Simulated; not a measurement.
# Ba2P2Ag2, PBE: a self-consistent calculation at fixed positions

Program: an electronic-structure code (development build), plane waves with its own PAW datasets. The cell is strained, with displaced atoms. It was generated, and needn't be a real material.

## Input

Lengths are in Å, energies in eV and positions fractional. Keys for the starting density, mixing and convergence are left out.

```yaml
crystal:
  lattice:
    - [2.251728, 3.884688, 0.109874]
    - [-2.312658, 3.919866, 0.06398]
    - [0.090114, 0.197087, 9.146354]
  atoms:
    - { symbol: Ba, position: [0.005749, 0.976503, 0.994321] }
    - { symbol: Ba, position: [0.973634, 0.998623, 0.495854] }
    - { symbol: P, position: [0.371688, 0.310132, 0.248789] }
    - { symbol: P, position: [0.685856, 0.681543, 0.755356] }
    - { symbol: Ag, position: [0.30758, 0.311745, 0.743587] }
    - { symbol: Ag, position: [0.679148, 0.645607, 0.252568] }
kpoints:
  mp_grid: { grid: [5, 5, 2], shift: [0.5, 0.0, 0.0] }
magnetization:
  spin_polarized: false
scf:
  occupations: { method: fermi_dirac }
  lower_state_search: "off"
hamiltonian:
  pseudopotentials: { kind: paw }
  xc: pbe
basis:
  ecutwfc: 420
```

## Result

- Free energy: -28595.9569 eV per cell, -4765.9928 eV per atom (its zero depends on the PAW datasets)
- Energy extrapolated to zero smearing: -28595.9532 eV per cell
- Valence electrons: 68
- k-points at the start of the run: 26
- Spin: not polarised

Electrons near each atom are the smooth valence density's integral over a sphere (radii in Å: Ba 1.40, P 1.39, Ag 1.40). The spheres may overlap, only waves up to 11 Å⁻¹ are summed, and the values aren't ionic charges.

| Atom | Electrons |
|---|---|
| Ba 1 | 7.36 |
| Ba 2 | 7.36 |
| P 3 | 4.42 |
| P 4 | 4.47 |
| Ag 5 | 18.15 |
| Ag 6 | 18.12 |

Long-wave Fourier components of the smooth valence density, as the integral over the cell of the density times exp(-iG·r), in electrons:

| h k l | d, Å | Re | Im |
|---|---|---|---|
| 0 0 1 | 9.138 | -0.83 | 0.06 |
| 0 0 2 | 4.569 | -26.3 | 0.17 |
| 0 1 0 | 3.967 | -6.73 | -1.22 |
| 1 0 0 | 3.911 | -4.63 | 0.76 |
| 1 1 0 | 3.899 | -10.6 | -1.17 |
| 1 0 1 | 3.648 | 22.2 | 1.40 |
| 0 1 1 | 3.645 | 19.9 | 4.28 |
| 1 1 1 | 3.645 | -17.6 | -5.11 |
| 0 1 -1 | 3.632 | -19.3 | -2.16 |
| 1 0 -1 | 3.545 | -21.4 | -2.38 |
| 1 1 -1 | 3.531 | 18.4 | 3.98 |
| 0 0 3 | 3.046 | 1.94 | 0.18 |
| 1 1 2 | 3.033 | 25.0 | 4.29 |
| 1 0 2 | 3.031 | 17.4 | 1.02 |

This state isn't known to be the ground state.
